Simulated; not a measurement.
# Sn4Zn4Ba2, a composed functional: a self-consistent calculation at fixed positions

Program: an electronic-structure code (development build), plane waves with its own PAW datasets. The cell matches entry 7222661 of the Crystallography Open Database, at 0.981 times its volume per atom.

## Input

Lengths are in Å, energies in eV and positions fractional. Keys for the starting density, mixing and convergence are left out.

```yaml
crystal:
  lattice:
    - [4.659492, 0.0, 0.0]
    - [0.0, 4.659492, 0.0]
    - [0.0, 0.0, 11.2563]
  atoms:
    - { symbol: Sn, position: [0.0, 0.5, 0.866] }
    - { symbol: Sn, position: [0.5, 0.0, 0.134] }
    - { symbol: Zn, position: [0.0, 0.5, 0.614] }
    - { symbol: Zn, position: [0.5, 0.0, 0.386] }
    - { symbol: Ba, position: [0.0, 0.5, 0.248] }
    - { symbol: Ba, position: [0.5, 0.0, 0.752] }
    - { symbol: Sn, position: [0.0, 0.0, 0.5] }
    - { symbol: Sn, position: [0.5, 0.5, 0.5] }
    - { symbol: Zn, position: [0.0, 0.0, 0.0] }
    - { symbol: Zn, position: [0.5, 0.5, 0.0] }
kpoints:
  mp_grid: { grid: [4, 4, 2], shift: [0.0, 0.0, 0.0] }
magnetization:
  spin_polarized: false
scf:
  occupations: { method: fermi_dirac }
  lower_state_search: "off"
hamiltonian:
  pseudopotentials: { kind: paw }
  xc: { exchange: pbe, correlation: pbe }
basis:
  ecutwfc: 420
```

## Result

- Free energy: -49275.8109 eV per cell, -4927.5811 eV per atom (its zero depends on the PAW datasets)
- Energy extrapolated to zero smearing: -49275.7755 eV per cell
- Valence electrons: 124
- k-points at the start of the run: 12
- Spin: not polarised

Electrons near each atom are the smooth valence density's integral over a sphere (radii in Å: Sn 1.40, Zn 1.40, Ba 1.40). The spheres may overlap, only waves up to 11 Å⁻¹ are summed, and the values aren't ionic charges.

| Atom | Electrons |
|---|---|
| Sn 1 | 12.34 |
| Sn 2 | 12.34 |
| Zn 3 | 11.42 |
| Zn 4 | 11.42 |
| Ba 5 | 7.42 |
| Ba 6 | 7.42 |
| Sn 7 | 12.41 |
| Sn 8 | 12.41 |
| Zn 9 | 11.19 |
| Zn 10 | 11.19 |

Long-wave Fourier components of the smooth valence density, as its integral over the cell times exp(-iG·r), in electrons:

| h k l | d, Å | Re | Im |
|---|---|---|---|
| 0 0 1 | 11.256 | -2.96 | 0.00 |
| 0 0 2 | 5.628 | 30.9 | 0.00 |
| 0 1 1 | 4.305 | 0.00 | -17.5 |
| 0 1 -1 | 4.305 | 0.00 | 17.5 |
| 1 0 1 | 4.305 | 0.00 | 17.5 |
| 1 0 -1 | 4.305 | 0.00 | -17.5 |
| 0 0 3 | 3.752 | -6.40 | 0.00 |
| 0 1 2 | 3.589 | 0.00 | -0.18 |
| 0 1 -2 | 3.589 | 0.00 | 0.18 |
| 1 0 2 | 3.589 | 0.00 | 0.18 |
| 1 0 -2 | 3.589 | 0.00 | -0.18 |
| 1 1 0 | 3.295 | -7.84 | 0.00 |
| 1 -1 0 | 3.295 | -7.84 | 0.00 |
| 1 1 1 | 3.162 | 1.90 | 0.00 |

This state isn't known to be the ground state.
